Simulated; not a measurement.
# LuHg, a composed functional: a self-consistent calculation at fixed positions

Program: an electronic-structure code (development build), plane waves with its own PAW datasets. The cell is a known structure type with other elements put in, at an estimated volume. It was generated, and needn't be a real material.

## Input

Lengths are in Å, energies in eV and positions fractional. Keys for the starting density, mixing and convergence are left out.

```yaml
crystal:
  lattice:
    - [3.61274, 0.0, 0.0]
    - [0.0, 3.61274, 0.0]
    - [0.0, 0.0, 3.61274]
  atoms:
    - { symbol: Lu, position: [0.0, 0.0, 0.0] }
    - { symbol: Hg, position: [0.5, 0.5, 0.5] }
kpoints:
  mp_grid: { grid: [3, 3, 3], shift: [0, 0, 0] }
magnetization:
  spin_polarized: false
scf:
  occupations: { method: fermi_dirac, width: 0.013 }
hamiltonian:
  pseudopotentials: { kind: paw }
  xc:
    exchange: pbe
    correlation: pbe
    exx: { coeff: 0.133, omega: 0.263 }
basis:
  ecutwfc: 420
```

## Result

The hybrid ran on the mesh above. Its free energy and density were then corrected to a 5×5×5 mesh, by adding the change that a PBE run showed between the two meshes.

- Free energy: -28548.4097 eV per cell, -14274.2048 eV per atom (its zero depends on the PAW datasets)
- Valence electrons: 45
- k-points at the start of the run: 4
- Spin: not polarised

Electrons near each atom are the smooth valence density's integral over a sphere (radii in Å: Lu 1.40, Hg 1.40). The spheres may overlap, only waves up to 11 Å⁻¹ are summed, and the values aren't ionic charges.

| Atom | Electrons |
|---|---|
| Lu 1 | 22.77 |
| Hg 2 | 18.78 |

Long-wave Fourier components of the smooth valence density, as its integral over the cell times exp(-iG·r), in electrons:

| h k l | d, Å | Re | Im |
|---|---|---|---|
| 0 0 1 | 3.613 | 4.51 | 0.00 |
| 0 1 0 | 3.613 | 4.51 | 0.00 |
| 1 0 0 | 3.613 | 4.51 | 0.00 |
| 0 1 1 | 2.555 | 26.1 | 0.00 |
| 0 1 -1 | 2.555 | 26.1 | 0.00 |
| 1 0 1 | 2.555 | 26.1 | 0.00 |
| 1 0 -1 | 2.555 | 26.1 | 0.00 |
| 1 1 0 | 2.555 | 26.1 | 0.00 |
| 1 -1 0 | 2.555 | 26.1 | 0.00 |
| 1 1 1 | 2.086 | 5.01 | 0.00 |
| 1 1 -1 | 2.086 | 5.01 | 0.00 |
| 1 -1 1 | 2.086 | 5.01 | 0.00 |
| 1 -1 -1 | 2.086 | 5.01 | 0.00 |
| 0 0 2 | 1.806 | 17.7 | 0.00 |

This state isn't known to be the ground state.
